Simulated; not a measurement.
# As6Ba2YRu, r2SCAN: a self-consistent calculation at fixed positions

Program: an electronic-structure code (development build), plane waves with its own PAW datasets. The cell is a known structure type with other elements put in, at an estimated volume. It was generated, and needn't be a real material.

## Input

Lengths are in Å, energies in eV and positions fractional. Keys for the starting density, mixing and convergence are left out.

```yaml
crystal:
  lattice:
    - [0.0, 4.84459, 4.84459]
    - [4.84459, 0.0, 4.84459]
    - [4.84459, 4.84459, 0.0]
  atoms:
    - { symbol: As, position: [0.7343, 0.2657, 0.2657] }
    - { symbol: As, position: [0.2657, 0.7343, 0.2657] }
    - { symbol: As, position: [0.2657, 0.7343, 0.7343] }
    - { symbol: As, position: [0.7343, 0.2657, 0.7343] }
    - { symbol: As, position: [0.2657, 0.2657, 0.7343] }
    - { symbol: As, position: [0.7343, 0.7343, 0.2657] }
    - { symbol: Ba, position: [0.25, 0.25, 0.25] }
    - { symbol: Ba, position: [0.75, 0.75, 0.75] }
    - { symbol: "Y", position: [0.0, 0.0, 0.0] }
    - { symbol: Ru, position: [0.5, 0.5, 0.5] }
kpoints:
  mp_grid: { grid: [3, 3, 3], shift: [0.0, 0.0, 0.0] }
magnetization:
  spin_polarized: false
scf:
  occupations: { method: cold, width: 0.1108 }
  lower_state_search: "off"
hamiltonian:
  pseudopotentials: { kind: paw }
  xc: r2scan
basis:
  ecutwfc: 500
```

## Result

- Free energy: -50870.2735 eV per cell, -5087.0273 eV per atom (its zero depends on the PAW datasets)
- Energy extrapolated to zero smearing: -50870.2695 eV per cell
- Valence electrons: 137
- k-points at the start of the run: 4
- Spin: not polarised

Electrons near each atom are the smooth valence density's integral over a sphere (radii in Å: As 1.40, Ba 1.40, Y 1.40, Ru 1.40). The spheres may overlap, only waves up to 11 Å⁻¹ are summed, and the values aren't ionic charges.

| Atom | Electrons |
|---|---|
| As 1 | 14.28 |
| As 2 | 14.28 |
| As 3 | 14.28 |
| As 4 | 14.28 |
| As 5 | 14.28 |
| As 6 | 14.28 |
| Ba 7 | 7.37 |
| Ba 8 | 7.37 |
| Y 9 | 9.40 |
| Ru 10 | 16.20 |

Long-wave Fourier components of the smooth valence density, as its integral over the cell times exp(-iG·r), in electrons:

| h k l | d, Å | Re | Im |
|---|---|---|---|
| 1 1 1 | 5.594 | -12.8 | 0.00 |
| 0 0 1 | 5.594 | -12.8 | 0.00 |
| 0 1 0 | 5.594 | -12.8 | 0.00 |
| 1 0 0 | 5.594 | -12.8 | 0.00 |
| 0 1 1 | 4.845 | 34.2 | 0.00 |
| 1 0 1 | 4.845 | 34.2 | 0.00 |
| 1 1 0 | 4.845 | 34.2 | 0.00 |
| 1 2 1 | 3.426 | 4.28 | 0.00 |
| 2 1 1 | 3.426 | 4.28 | 0.00 |
| 0 1 -1 | 3.426 | 4.28 | 0.00 |
| 1 0 -1 | 3.426 | 4.28 | 0.00 |
| 1 1 2 | 3.426 | 4.28 | 0.00 |
| 1 -1 0 | 3.426 | 4.28 | 0.00 |
| 0 1 2 | 2.921 | -2.59 | 0.00 |

This state isn't known to be the ground state.
